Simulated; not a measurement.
# O6Li4Si2, a composed functional: a self-consistent calculation at fixed positions

Program: an electronic-structure code (development build), plane waves with its own PAW datasets. The cell is a slab in vacuum. It was generated, and needn't be a real material.

## Input

Lengths are in Å, energies in eV and positions fractional. Keys for the starting density, mixing and convergence are left out.

```yaml
crystal:
  lattice:
    - [4.710007, 0.0, 0.0]
    - [-0.033687, 5.4711, 0.0]
    - [0.0, 0.0, 16.705544]
  atoms:
    - { symbol: O, position: [0.556403, 0.395588, 0.03889] }
    - { symbol: O, position: [0.051082, 0.242589, 0.161263] }
    - { symbol: O, position: [0.548687, 0.878703, 0.159743] }
    - { symbol: O, position: [0.046199, 0.75308, 0.037517] }
    - { symbol: O, position: [0.14535, 0.653052, 0.238451] }
    - { symbol: O, position: [0.642287, 0.453842, 0.23866] }
    - { symbol: Li, position: [0.000588, 0.389981, 0.048977] }
    - { symbol: Li, position: [0.501346, 0.241881, 0.149598] }
    - { symbol: Li, position: [0.006934, 0.885648, 0.150461] }
    - { symbol: Li, position: [0.501748, 0.74956, 0.048282] }
    - { symbol: Si, position: [0.461969, 0.719685, 0.239921] }
    - { symbol: Si, position: [0.965931, 0.389048, 0.241223] }
kpoints:
  mp_grid: { grid: [4, 4, 1], shift: [0.0, 0.5, 0.0] }
magnetization:
  spin_polarized: false
scf:
  occupations: { method: fermi_dirac }
  lower_state_search: "off"
hamiltonian:
  pseudopotentials: { kind: paw }
  xc: { exchange: r2scan, correlation: pbesol }
basis:
  ecutwfc: 500
```

## Result

- Free energy: -5526.3136 eV per cell, -460.5261 eV per atom (its zero depends on the PAW datasets)
- Energy extrapolated to zero smearing: -5526.1014 eV per cell
- Valence electrons: 56
- k-points at the start of the run: 8
- Spin: not polarised

Electrons near each atom are the smooth valence density's integral over a sphere (radii in Å: O 0.95, Li 1.40, Si 1.40). The spheres may overlap, only waves up to 11 Å⁻¹ are summed, and the values aren't ionic charges.

| Atom | Electrons |
|---|---|
| O 1 | 5.44 |
| O 2 | 5.83 |
| O 3 | 5.79 |
| O 4 | 5.43 |
| O 5 | 6.06 |
| O 6 | 6.03 |
| Li 7 | 2.89 |
| Li 8 | 3.26 |
| Li 9 | 3.24 |
| Li 10 | 2.98 |
| Si 11 | 6.18 |
| Si 12 | 6.25 |

Long-wave Fourier components of the smooth valence density, as its integral over the cell times exp(-iG·r), in electrons:

| h k l | d, Å | Re | Im |
|---|---|---|---|
| 0 0 1 | 16.706 | 28.4 | -38.7 |
| 0 0 2 | 8.353 | -9.71 | -26.7 |
| 0 0 3 | 5.569 | -7.67 | 1.70 |
| 0 1 0 | 5.471 | -10.8 | 4.29 |
| 0 1 1 | 5.199 | -1.08 | 8.90 |
| 0 1 -1 | 5.199 | -5.62 | -5.06 |
| 1 0 0 | 4.710 | 0.03 | 0.10 |
| 0 1 2 | 4.577 | 2.14 | -0.91 |
| 0 1 -2 | 4.577 | 2.72 | 1.28 |
| 1 0 1 | 4.533 | -0.12 | 0.32 |
| 1 0 -1 | 4.533 | 0.18 | 0.20 |
| 0 0 4 | 4.176 | 10.8 | 1.88 |
| 1 0 2 | 4.103 | 0.11 | 0.61 |
| 1 0 -2 | 4.103 | 0.06 | 0.36 |

This state isn't known to be the ground state.
